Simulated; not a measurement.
# PtMn3O, PBE0: a self-consistent calculation at fixed positions

Program: an electronic-structure code (development build), plane waves with its own PAW datasets. The cell is a known structure type with other elements put in, at an estimated volume. It was generated, and needn't be a real material.

## Input

Lengths are in Å, energies in eV and positions fractional. Keys for the starting density, mixing and convergence are left out.

```yaml
crystal:
  lattice:
    - [3.968969, 0.0, 0.0]
    - [0.0, 3.968969, 0.0]
    - [0.0, 0.0, 3.968969]
  atoms:
    - { symbol: Pt, position: [0.0, 0.0, 0.0] }
    - { symbol: Mn, position: [0.0, 0.5, 0.5] }
    - { symbol: Mn, position: [0.5, 0.0, 0.5] }
    - { symbol: Mn, position: [0.5, 0.5, 0.0] }
    - { symbol: O, position: [0.5, 0.5, 0.5] }
kpoints:
  mp_grid: { grid: [3, 3, 3], shift: [0, 0, 0] }
magnetization:
  spin_polarized: false
scf:
  occupations: { method: fermi_dirac }
hamiltonian:
  pseudopotentials: { kind: paw }
  xc: pbe0
basis:
  ecutwfc: 420
```

## Result

The hybrid ran on the mesh above. Its free energy and density were then corrected to a 5×5×5 mesh, by adding the change that a PBE run showed between the two meshes.

- Free energy: -24776.0109 eV per cell, -4955.2022 eV per atom (its zero depends on the PAW datasets)
- Valence electrons: 69
- k-points at the start of the run: 4
- Spin: not polarised

Electrons near each atom are the smooth valence density's integral over a sphere (radii in Å: Pt 1.40, Mn 1.40, O 0.95). The spheres may overlap, only waves up to 11 Å⁻¹ are summed, and the values aren't ionic charges.

| Atom | Electrons |
|---|---|
| Pt 1 | 17.04 |
| Mn 2 | 14.68 |
| Mn 3 | 14.68 |
| Mn 4 | 14.68 |
| O 5 | 5.88 |

Long-wave Fourier components of the smooth valence density, as its integral over the cell times exp(-iG·r), in electrons:

| h k l | d, Å | Re | Im |
|---|---|---|---|
| 0 0 1 | 3.969 | -3.44 | 0.00 |
| 0 1 0 | 3.969 | -3.44 | 0.00 |
| 1 0 0 | 3.969 | -3.44 | 0.00 |
| 0 1 1 | 2.807 | 4.34 | 0.00 |
| 0 1 -1 | 2.807 | 4.34 | 0.00 |
| 1 0 1 | 2.807 | 4.34 | 0.00 |
| 1 0 -1 | 2.807 | 4.34 | 0.00 |
| 1 1 0 | 2.807 | 4.34 | 0.00 |
| 1 -1 0 | 2.807 | 4.34 | 0.00 |
| 1 1 1 | 2.292 | 29.7 | 0.00 |
| 1 1 -1 | 2.292 | 29.7 | 0.00 |
| 1 -1 1 | 2.292 | 29.7 | 0.00 |
| 1 -1 -1 | 2.292 | 29.7 | 0.00 |
| 0 0 2 | 1.984 | 31.5 | 0.00 |

This state isn't known to be the ground state.
